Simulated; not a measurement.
# TmCd, PBE: a self-consistent calculation at fixed positions

Program: an electronic-structure code (development build), plane waves with its own PAW datasets. The cell is a known structure type with other elements put in, then strained and with its atoms displaced. It was generated, and needn't be a real material.

## Input

Lengths are in Å, energies in eV and positions fractional. Keys for the starting density, mixing and convergence are left out.

```yaml
crystal:
  lattice:
    - [3.610757, 0.061366, -0.046776]
    - [0.061366, 3.56965, 0.012007]
    - [-0.048148, 0.012359, 3.854338]
  atoms:
    - { symbol: Tm, position: [0.517808, 0.465739, 0.479566] }
    - { symbol: Cd, position: [0.004844, 0.030827, 0.980038] }
kpoints:
  mp_grid: { grid: [5, 5, 5], shift: [0.5, 0.5, 0.5] }
magnetization:
  spin_polarized: false
scf:
  occupations: { method: fermi_dirac }
  lower_state_search: "off"
hamiltonian:
  pseudopotentials: { kind: paw }
  xc: pbe
basis:
  ecutwfc: 420
```

## Result

- Free energy: -21166.4432 eV per cell, -10583.2216 eV per atom (its zero depends on the PAW datasets)
- Energy extrapolated to zero smearing: -21166.2578 eV per cell
- Valence electrons: 43
- k-points at the start of the run: 63
- Spin: not polarised

Electrons near each atom are the smooth valence density's integral over a sphere (radii in Å: Tm 1.40, Cd 1.40). The spheres may overlap, only waves up to 11 Å⁻¹ are summed, and the values aren't ionic charges.

| Atom | Electrons |
|---|---|
| Tm 1 | 20.89 |
| Cd 2 | 18.87 |

Long-wave Fourier components of the smooth valence density, as its integral over the cell times exp(-iG·r), in electrons:

| h k l | d, Å | Re | Im |
|---|---|---|---|
| 0 0 1 | 3.853 | -2.29 | -0.34 |
| 1 0 0 | 3.608 | -2.17 | 1.48 |
| 0 1 0 | 3.568 | -2.15 | -6.58 |
| 1 0 -1 | 2.668 | 26.4 | -5.40 |
| 0 1 1 | 2.627 | 25.8 | 4.07 |
| 0 1 -1 | 2.609 | 25.9 | -2.54 |
| 1 0 1 | 2.601 | 26.4 | 1.38 |
| 1 1 0 | 2.582 | 26.0 | -1.18 |
| 1 -1 0 | 2.495 | 24.8 | -2.62 |
| 1 1 -1 | 2.158 | -3.18 | -3.12 |
| 1 1 1 | 2.132 | -2.30 | -3.84 |
| 1 -1 -1 | 2.116 | -1.33 | 5.82 |
| 1 -1 1 | 2.073 | -2.74 | 5.12 |
| 0 0 2 | 1.927 | 19.4 | 5.03 |

This state isn't known to be the ground state.
